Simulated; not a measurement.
# Ir2Sn8Li2, RPBE: a self-consistent calculation at fixed positions

Program: an electronic-structure code (development build), plane waves with its own PAW datasets. The cell is strained, with displaced atoms. It was generated, and needn't be a real material.

## Input

Lengths are in Å, energies in eV and positions fractional. Keys for the starting density, mixing and convergence are left out.

```yaml
crystal:
  lattice:
    - [-0.052008, 6.499964, -0.09163]
    - [6.568978, -0.052008, -0.01906]
    - [3.274873, 3.302764, -5.6681]
  atoms:
    - { symbol: Ir, position: [0.219967, 0.277299, 0.537973] }
    - { symbol: Ir, position: [0.753853, 0.759171, 0.512957] }
    - { symbol: Sn, position: [0.733684, 0.530018, 0.257239] }
    - { symbol: Sn, position: [0.493836, 0.010336, 0.283544] }
    - { symbol: Sn, position: [0.023793, 0.192255, 0.271949] }
    - { symbol: Sn, position: [0.197654, 0.698498, 0.290662] }
    - { symbol: Sn, position: [0.766964, 0.335342, 0.749984] }
    - { symbol: Sn, position: [0.990127, 0.806144, 0.709479] }
    - { symbol: Sn, position: [0.441543, 0.939454, 0.751305] }
    - { symbol: Sn, position: [0.298644, 0.435932, 0.724423] }
    - { symbol: Li, position: [0.001821, 0.999186, 0.041087] }
    - { symbol: Li, position: [0.473603, 0.502199, 0.007781] }
kpoints:
  mp_grid: { grid: [3, 3, 3], shift: [0.0, 0.5, 0.0] }
magnetization:
  spin_polarized: false
scf:
  occupations: { method: fermi_dirac }
  lower_state_search: "off"
hamiltonian:
  pseudopotentials: { kind: paw }
  xc: rpbe
basis:
  ecutwfc: 420
```

## Result

- Free energy: -72570.3755 eV per cell, -6047.5313 eV per atom (its zero depends on the PAW datasets)
- Energy extrapolated to zero smearing: -72570.3243 eV per cell
- Valence electrons: 152
- k-points at the start of the run: 14
- Spin: not polarised

Electrons near each atom are the smooth valence density's integral over a sphere (radii in Å: Ir 1.40, Sn 1.40, Li 1.40). The spheres may overlap, only waves up to 11 Å⁻¹ are summed, and the values aren't ionic charges.

| Atom | Electrons |
|---|---|
| Ir 1 | 16.27 |
| Ir 2 | 16.23 |
| Sn 3 | 12.25 |
| Sn 4 | 12.30 |
| Sn 5 | 12.38 |
| Sn 6 | 12.46 |
| Sn 7 | 12.39 |
| Sn 8 | 12.37 |
| Sn 9 | 12.29 |
| Sn 10 | 12.63 |
| Li 11 | 3.05 |
| Li 12 | 2.95 |

Long-wave Fourier components of the smooth valence density, as its integral over the cell times exp(-iG·r), in electrons:

| h k l | d, Å | Re | Im |
|---|---|---|---|
| 1 0 1 | 5.693 | -1.77 | -1.06 |
| 0 1 1 | 5.684 | 3.94 | -7.03 |
| 0 1 0 | 5.654 | -2.86 | 2.47 |
| 0 0 1 | 5.611 | -35.8 | 4.08 |
| 1 0 0 | 5.555 | 4.06 | -4.79 |
| 1 -1 0 | 4.657 | 8.30 | -2.55 |
| 1 1 1 | 4.583 | 8.68 | -6.06 |
| 1 -1 1 | 3.612 | -14.5 | 2.06 |
| 1 1 2 | 3.592 | -11.3 | 14.5 |
| 1 -1 -1 | 3.556 | -18.7 | -9.15 |
| 1 1 0 | 3.508 | -17.2 | -5.01 |
| 0 2 1 | 3.284 | -15.7 | -10.4 |
| 1 0 2 | 3.282 | 0.25 | -2.37 |
| 0 1 2 | 3.259 | -1.96 | 4.55 |

This state isn't known to be the ground state.
